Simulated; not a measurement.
# Pd4Ce2In2, PBE: a self-consistent calculation at fixed positions

Program: an electronic-structure code (development build), plane waves with its own PAW datasets. The cell matches entry 1528222 of the Crystallography Open Database, at 0.987 times its volume per atom.

## Input

Lengths are in Å, energies in eV and positions fractional. Keys for the starting density, mixing and convergence are left out.

```yaml
crystal:
  lattice:
    - [4.60700522, 0.0, 0.0]
    - [-2.30350261, 3.98978082, 0.0]
    - [0.0, 0.0, 9.15735877]
  atoms:
    - { symbol: Pd, position: [0.3333, 0.6667, 0.5775], spin: 2.0 }
    - { symbol: Pd, position: [0.6666, 0.3333, 0.0775], spin: 2.0 }
    - { symbol: Pd, position: [0.3333, 0.6667, 0.9225], spin: -2.0 }
    - { symbol: Pd, position: [0.6667, 0.3334, 0.4225], spin: 2.0 }
    - { symbol: Ce, position: [0.3333, 0.6667, 0.25], spin: -0.23 }
    - { symbol: Ce, position: [0.6666, 0.3333, 0.75], spin: -0.23 }
    - { symbol: In, position: [0.0, 0.0, 0.0], spin: 0.6 }
    - { symbol: In, position: [0.0, 0.0, 0.5], spin: 0.6 }
kpoints:
  mp_grid: { grid: [5, 5, 2], shift: [0.0, 0.0, 0.5] }
magnetization:
  spin_polarized: true
scf:
  occupations: { method: fermi_dirac }
  lower_state_search: "off"
hamiltonian:
  pseudopotentials: { kind: paw }
  xc: pbe
basis:
  ecutwfc: 420
```

## Result

- Free energy: -52244.1767 eV per cell, -6530.5221 eV per atom (its zero depends on the PAW datasets)
- Valence electrons: 122
- Spin: collinear
- Total spin moment of the cell: about -1.6 μB

Electrons near each atom are the smooth valence density's integral over a sphere (radii in Å: Pd 1.40, Ce 1.40, In 1.40). The spheres may overlap, only waves up to 11 Å⁻¹ are summed, and the values aren't ionic charges. The spin moments are the program's own, from other spheres that don't overlap.

| Atom | Electrons | Spin moment, μB |
|---|---|---|
| Pd 1 | 17.36 | 0.00 |
| Pd 2 | 17.36 | 0.00 |
| Pd 3 | 17.36 | 0.00 |
| Pd 4 | 17.36 | 0.00 |
| Ce 5 | 9.32 | -0.71 |
| Ce 6 | 9.32 | -0.71 |
| In 7 | 11.63 | -0.01 |
| In 8 | 11.63 | -0.01 |

Long-wave Fourier components of the smooth valence density, as its integral over the cell times exp(-iG·r), in electrons:

| h k l | d, Å | Re | Im |
|---|---|---|---|
| 0 0 2 | 4.579 | 38.0 | 0.00 |
| 1 0 0 | 3.990 | -16.1 | -0.01 |
| 1 -1 0 | 3.990 | -16.1 | -0.01 |
| 0 1 0 | 3.990 | -16.1 | 0.00 |
| 1 0 1 | 3.658 | 11.1 | 0.00 |
| 1 0 -1 | 3.658 | -11.1 | 0.00 |
| 1 -1 1 | 3.658 | -11.1 | 0.00 |
| 1 -1 -1 | 3.658 | 11.1 | 0.00 |
| 0 1 1 | 3.658 | -11.1 | 0.00 |
| 0 1 -1 | 3.658 | 11.1 | -0.01 |
| 1 0 2 | 3.008 | 6.60 | 0.00 |
| 1 0 -2 | 3.008 | 6.60 | -0.01 |
| 1 -1 2 | 3.008 | 6.60 | 0.00 |
| 1 -1 -2 | 3.008 | 6.60 | 0.00 |

This state isn't known to be the ground state. An open f shell has many self-consistent states, and a run often ends in a higher one.
